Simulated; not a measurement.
# W2Al2O2C, HSE06: a self-consistent calculation at fixed positions

Program: an electronic-structure code (development build), plane waves with its own PAW datasets. The cell is a crystal's, with a point defect. It was generated, and needn't be a real material.

## Input

Lengths are in Å, energies in eV and positions fractional. Keys for the starting density, mixing and convergence are left out.

```yaml
crystal:
  lattice:
    - [1.605316, 2.766606, 0.008631]
    - [-1.590417, 2.758005, 0.000627]
    - [0.019681, -1.825078, 9.875713]
  atoms:
    - { symbol: W, position: [0.997661, 0.002165, 0.001513] }
    - { symbol: W, position: [0.497885, 0.512923, 0.508185] }
    - { symbol: Al, position: [0.738106, 0.728972, 0.215703] }
    - { symbol: Al, position: [0.288798, 0.240718, 0.780783] }
    - { symbol: O, position: [0.202007, 0.215846, 0.606503] }
    - { symbol: O, position: [0.804994, 0.832405, 0.399396] }
    - { symbol: C, position: [0.381523, 0.392313, 0.143414] }
kpoints:
  mp_grid: { grid: [4, 4, 1], shift: [0, 0, 0] }
magnetization:
  spin_polarized: false
scf:
  occupations: { method: cold, width: 0.0293 }
hamiltonian:
  pseudopotentials: { kind: paw }
  xc: hse06
basis:
  ecutwfc: 420
```

## Result

The hybrid ran on the mesh above. Its free energy and density were then corrected to a 6×7×2 mesh, by adding the change that a PBE run showed between the two meshes.

- Free energy: -23230.7442 eV per cell, -3318.6777 eV per atom (its zero depends on the PAW datasets)
- Valence electrons: 50
- k-points at the start of the run: 10
- Spin: not polarised

Electrons near each atom are the smooth valence density's integral over a sphere (radii in Å: W 1.40, Al 1.40, O 0.95, C 1.06). The spheres may overlap, only waves up to 11 Å⁻¹ are summed, and the values aren't ionic charges.

| Atom | Electrons |
|---|---|
| W 1 | 12.32 |
| W 2 | 12.72 |
| Al 3 | 3.35 |
| Al 4 | 2.71 |
| O 5 | 5.95 |
| O 6 | 5.87 |
| C 7 | 4.05 |

Long-wave Fourier components of the smooth valence density, as its integral over the cell times exp(-iG·r), in electrons:

| h k l | d, Å | Re | Im |
|---|---|---|---|
| 0 0 1 | 9.879 | -5.76 | -2.25 |
| 0 0 2 | 4.939 | 20.6 | -4.68 |
| 0 0 3 | 3.293 | 0.26 | -0.23 |
| 1 0 0 | 2.762 | 0.79 | -1.47 |
| 1 1 -1 | 2.749 | 0.22 | 1.44 |
| 0 1 0 | 2.747 | 1.06 | -1.31 |
| 1 0 -1 | 2.722 | 5.72 | -1.54 |
| 1 1 0 | 2.717 | 6.44 | 2.86 |
| 0 1 -1 | 2.714 | 5.40 | -1.52 |
| 1 0 1 | 2.602 | 13.1 | 0.09 |
| 1 1 -2 | 2.585 | 13.7 | -0.37 |
| 0 1 1 | 2.584 | 12.7 | -0.75 |
| 1 1 1 | 2.507 | 9.15 | 0.07 |
| 1 0 -2 | 2.506 | 9.25 | -1.42 |

This state isn't known to be the ground state.
